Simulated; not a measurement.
# N2Ti2I2, PBE: a self-consistent calculation at fixed positions

Program: an electronic-structure code (development build), plane waves with its own PAW datasets. The cell matches entry 1537488 of the Crystallography Open Database, at 0.981 times its volume per atom.

## Input

Lengths are in Å, energies in eV and positions fractional. Keys for the starting density, mixing and convergence are left out.

```yaml
crystal:
  lattice:
    - [3.916308, 0.0, 0.0]
    - [0.0, 3.492977, 0.0]
    - [0.0, 0.0, 8.898894]
  atoms:
    - { symbol: "N", position: [0.0, 0.0, 0.97] }
    - { symbol: "N", position: [0.5, 0.5, 0.03] }
    - { symbol: Ti, position: [0.0, 0.5, 0.08] }
    - { symbol: Ti, position: [0.5, 0.0, 0.92] }
    - { symbol: I, position: [0.0, 0.0, 0.315] }
    - { symbol: I, position: [0.5, 0.5, 0.685] }
kpoints:
  mp_grid: { grid: [5, 5, 2], shift: [0.5, 0.5, 0.5] }
magnetization:
  spin_polarized: false
scf:
  occupations: { method: fermi_dirac }
  lower_state_search: "off"
hamiltonian:
  pseudopotentials: { kind: paw }
  xc: pbe
basis:
  ecutwfc: 420
```

## Result

- Free energy: -20799.9314 eV per cell, -3466.6552 eV per atom (its zero depends on the PAW datasets)
- Energy extrapolated to zero smearing: -20799.9310 eV per cell
- Valence electrons: 68
- k-points at the start of the run: 9
- Spin: not polarised

Electrons near each atom are the smooth valence density's integral over a sphere (radii in Å: N 1.02, Ti 1.40, I 1.40). The spheres may overlap, only waves up to 11 Å⁻¹ are summed, and the values aren't ionic charges.

| Atom | Electrons |
|---|---|
| N 1 | 5.01 |
| N 2 | 5.01 |
| Ti 3 | 11.62 |
| Ti 4 | 11.62 |
| I 5 | 15.18 |
| I 6 | 15.18 |

Long-wave Fourier components of the smooth valence density, as its integral over the cell times exp(-iG·r), in electrons:

| h k l | d, Å | Re | Im |
|---|---|---|---|
| 0 0 1 | 8.899 | 16.3 | 0.00 |
| 0 0 2 | 4.449 | -0.25 | 0.00 |
| 1 0 1 | 3.584 | 0.00 | -27.7 |
| 1 0 -1 | 3.584 | 0.00 | 27.7 |
| 0 1 1 | 3.252 | 0.00 | -11.1 |
| 0 1 -1 | 3.252 | 0.00 | 11.1 |
| 0 0 3 | 2.966 | 25.6 | 0.00 |
| 1 0 2 | 2.940 | 0.00 | 4.89 |
| 1 0 -2 | 2.940 | 0.00 | -4.89 |
| 0 1 2 | 2.748 | 0.00 | 27.3 |
| 0 1 -2 | 2.748 | 0.00 | -27.3 |
| 1 1 0 | 2.607 | 11.0 | 0.00 |
| 1 -1 0 | 2.607 | 11.0 | 0.00 |
| 1 1 1 | 2.502 | -11.8 | 0.00 |

This state isn't known to be the ground state.
